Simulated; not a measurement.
# Ag, PBE: a self-consistent calculation at fixed positions

Program: an electronic-structure code (development build), plane waves with its own PAW datasets. The system is an isolated atom, molecule or cluster in a periodic box.

## Input

Lengths are in Å, energies in eV and positions fractional. Keys for the starting density, mixing and convergence are left out.

```yaml
crystal:
  lattice:
    - [10.162212, 0.0, 0.0]
    - [0.0, 10.162212, 0.0]
    - [0.0, 0.0, 10.162212]
  atoms:
    - { symbol: Ag, position: [0.5, 0.5, 0.5], spin: 1.0 }
kpoints:
  mp_grid: { grid: [1, 1, 1], shift: [0.0, 0.0, 0.0] }
magnetization:
  spin_polarized: true
scf:
  occupations: { method: fermi_dirac }
hamiltonian:
  pseudopotentials: { kind: paw }
  xc: pbe
basis:
  ecutwfc: 420
```

## Result

- Free energy: -7588.0338 eV per cell, -7588.0338 eV per atom (its zero depends on the PAW datasets)
- Energy extrapolated to zero smearing: -7588.0218 eV per cell
- Valence electrons: 19
- k-points at the start of the run: 1
- Spin: collinear
- Total spin moment of the cell: about 0.9 μB

Electrons near each atom are the smooth valence density's integral over a sphere (radii in Å: Ag 1.40). The spheres may overlap, only waves up to 11 Å⁻¹ are summed, and the values aren't ionic charges. The spin moments are the program's own, from other spheres that don't overlap.

| Atom | Electrons | Spin moment, μB |
|---|---|---|
| Ag 1 | 17.79 | 0.95 |

Long-wave Fourier components of the smooth valence density, as its integral over the cell times exp(-iG·r), in electrons:

| h k l | d, Å | Re | Im |
|---|---|---|---|
| 0 0 1 | 10.162 | -18.2 | 0.00 |
| 0 1 0 | 10.162 | -18.2 | 0.00 |
| 1 0 0 | 10.162 | -18.2 | 0.00 |
| 0 1 1 | 7.186 | 17.5 | 0.00 |
| 0 1 -1 | 7.186 | 17.5 | 0.00 |
| 1 0 1 | 7.186 | 17.5 | 0.00 |
| 1 0 -1 | 7.186 | 17.5 | 0.00 |
| 1 1 0 | 7.186 | 17.5 | 0.00 |
| 1 -1 0 | 7.186 | 17.5 | 0.00 |
| 1 1 1 | 5.867 | -16.9 | 0.00 |
| 1 1 -1 | 5.867 | -16.9 | 0.00 |
| 1 -1 1 | 5.867 | -16.9 | 0.00 |
| 1 -1 -1 | 5.867 | -16.9 | 0.00 |
| 0 0 2 | 5.081 | 16.3 | 0.00 |

This state isn't known to be the ground state.
